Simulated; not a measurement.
# Al2B2O6, r2SCAN: a self-consistent calculation at fixed positions

Program: an electronic-structure code (development build), plane waves with its own PAW datasets. The cell is a known structure type with other elements put in, at an estimated volume, with no exact symmetry. It was generated, and needn't be a real material.

## Input

Lengths are in Å, energies in eV and positions fractional. Keys for the starting density, mixing and convergence are left out.

```yaml
crystal:
  lattice:
    - [4.40381769, -0.0032414, -0.0012733]
    - [-2.20471562, 3.82196653, -0.00314415]
    - [-2.20415116, 1.27058836, 4.5214927]
  atoms:
    - { symbol: Al, position: [0.987497, 0.023325, 0.985036] }
    - { symbol: Al, position: [0.485579, 0.481782, 0.502975] }
    - { symbol: B, position: [0.24822, 0.766581, 0.717267] }
    - { symbol: B, position: [0.716089, 0.249397, 0.22898] }
    - { symbol: O, position: [0.914357, 0.74975, 0.736351] }
    - { symbol: O, position: [0.214234, 0.450136, 0.721081] }
    - { symbol: O, position: [0.567663, 0.089049, 0.72623] }
    - { symbol: O, position: [0.029835, 0.250871, 0.241027] }
    - { symbol: O, position: [0.726169, 0.558346, 0.238714] }
    - { symbol: O, position: [0.426503, 0.933149, 0.248663] }
kpoints:
  mp_grid: { grid: [5, 5, 4], shift: [0.5, 0.0, 0.0] }
magnetization:
  spin_polarized: false
scf:
  occupations: { method: cold, width: 0.0144 }
  lower_state_search: "off"
hamiltonian:
  pseudopotentials: { kind: paw }
  xc: r2scan
basis:
  ecutwfc: 500
```

## Result

- Free energy: -4818.4450 eV per cell, -481.8445 eV per atom (its zero depends on the PAW datasets)
- Energy extrapolated to zero smearing: -4818.4450 eV per cell
- Valence electrons: 48
- k-points at the start of the run: 51
- Spin: not polarised

Electrons near each atom are the smooth valence density's integral over a sphere (radii in Å: Al 1.40, B 1.15, O 0.95). The spheres may overlap, only waves up to 11 Å⁻¹ are summed, and the values aren't ionic charges.

| Atom | Electrons |
|---|---|
| Al 1 | 3.71 |
| Al 2 | 4.19 |
| B 3 | 5.05 |
| B 4 | 5.68 |
| O 5 | 5.97 |
| O 6 | 6.10 |
| O 7 | 6.08 |
| O 8 | 6.07 |
| O 9 | 6.04 |
| O 10 | 6.05 |

Long-wave Fourier components of the smooth valence density, as its integral over the cell times exp(-iG·r), in electrons:

| h k l | d, Å | Re | Im |
|---|---|---|---|
| 0 0 1 | 4.522 | -1.65 | -0.10 |
| 0 1 0 | 3.679 | -0.54 | -0.59 |
| 1 -1 -1 | 3.675 | 0.41 | -0.09 |
| 1 0 0 | 3.669 | 0.27 | 1.57 |
| 1 -1 0 | 3.328 | -4.81 | 0.06 |
| 1 0 -1 | 3.326 | -2.96 | -0.37 |
| 0 1 1 | 3.326 | -3.39 | -0.53 |
| 0 1 -1 | 2.539 | 3.50 | 0.06 |
| 1 -1 -2 | 2.535 | 4.10 | -0.79 |
| 1 0 1 | 2.532 | 3.75 | 1.90 |
| 0 0 2 | 2.261 | -22.5 | -4.43 |
| 1 0 -2 | 2.212 | -0.09 | -1.14 |
| 1 -1 1 | 2.212 | 0.67 | -0.50 |
| 0 1 2 | 2.210 | -0.18 | 0.94 |

This state isn't known to be the ground state.
